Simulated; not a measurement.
# Se4Pr2Rb2, r2SCAN: a self-consistent calculation at fixed positions

Program: an electronic-structure code (development build), plane waves with its own PAW datasets. The cell is a slab in vacuum. It was generated, and needn't be a real material.

## Input

Lengths are in Å, energies in eV and positions fractional. Keys for the starting density, mixing and convergence are left out.

```yaml
crystal:
  lattice:
    - [4.360049, 0.0, 0.0]
    - [2.253201, 7.965617, 0.0]
    - [0.0, 0.0, 23.05461446]
  atoms:
    - { symbol: Se, position: [0.446419, 0.661103, 0.41578573] }
    - { symbol: Se, position: [0.052745, 0.570418, 0.58317886] }
    - { symbol: Se, position: [0.226567, 0.280143, 0.36868975] }
    - { symbol: Se, position: [0.756844, 0.25521, 0.50661054] }
    - { symbol: Pr, position: [0.097697, 0.455306, 0.46846055] }
    - { symbol: Pr, position: [0.70595, 0.320465, 0.63131025] }
    - { symbol: Rb, position: [0.82821, 0.967124, 0.36983921] }
    - { symbol: Rb, position: [0.423265, 0.927671, 0.5544691] }
kpoints:
  mp_grid: { grid: [4, 3, 1], shift: [0.0, 0.5, 0.0] }
magnetization:
  spin_polarized: false
scf:
  occupations: { method: gaussian, width: 0.0422 }
  lower_state_search: standard
hamiltonian:
  pseudopotentials: { kind: paw }
  xc: r2scan
efield:
  axis: 3
  dipole_correction: true
  amplitude: 0.025
basis:
  ecutwfc: 500
```

## Result

- Free energy: -42372.3456 eV per cell, -5296.5432 eV per atom (its zero depends on the PAW datasets)
- Energy extrapolated to zero smearing: -42372.3381 eV per cell
- Valence electrons: 108
- k-points at the start of the run: 7
- Spin: not polarised

Electrons near each atom are the smooth valence density's integral over a sphere (radii in Å: Se 1.40, Pr 1.40, Rb 1.40). The spheres may overlap, only waves up to 11 Å⁻¹ are summed, and the values aren't ionic charges.

| Atom | Electrons |
|---|---|
| Se 1 | 14.98 |
| Se 2 | 15.05 |
| Se 3 | 14.95 |
| Se 4 | 15.15 |
| Pr 5 | 10.43 |
| Pr 6 | 10.33 |
| Rb 7 | 7.47 |
| Rb 8 | 7.45 |

Long-wave Fourier components of the smooth valence density, as the integral over the cell of the density times exp(-iG·r), in electrons:

| h k l | d, Å | Re | Im |
|---|---|---|---|
| 0 0 1 | 23.055 | -89.7 | -7.84 |
| 0 0 2 | 11.527 | 45.9 | 10.2 |
| 0 1 0 | 7.966 | -26.1 | -18.9 |
| 0 0 3 | 7.685 | -1.38 | -5.16 |
| 0 1 1 | 7.529 | 22.7 | 8.86 |
| 0 1 -1 | 7.529 | 23.6 | 19.0 |
| 0 1 2 | 6.553 | -15.0 | 1.80 |
| 0 1 -2 | 6.553 | -15.1 | -9.31 |
| 0 0 4 | 5.764 | -23.1 | -3.97 |
| 0 1 3 | 5.531 | 6.09 | -2.14 |
| 0 1 -3 | 5.531 | 3.17 | -1.48 |
| 0 1 4 | 4.670 | 1.38 | -11.3 |
| 0 1 -4 | 4.670 | 8.37 | 3.94 |
| 0 0 5 | 4.611 | 22.6 | 11.1 |

This state isn't known to be the ground state. Spin polarisation was switched off, and a magnetic state may lie much lower.
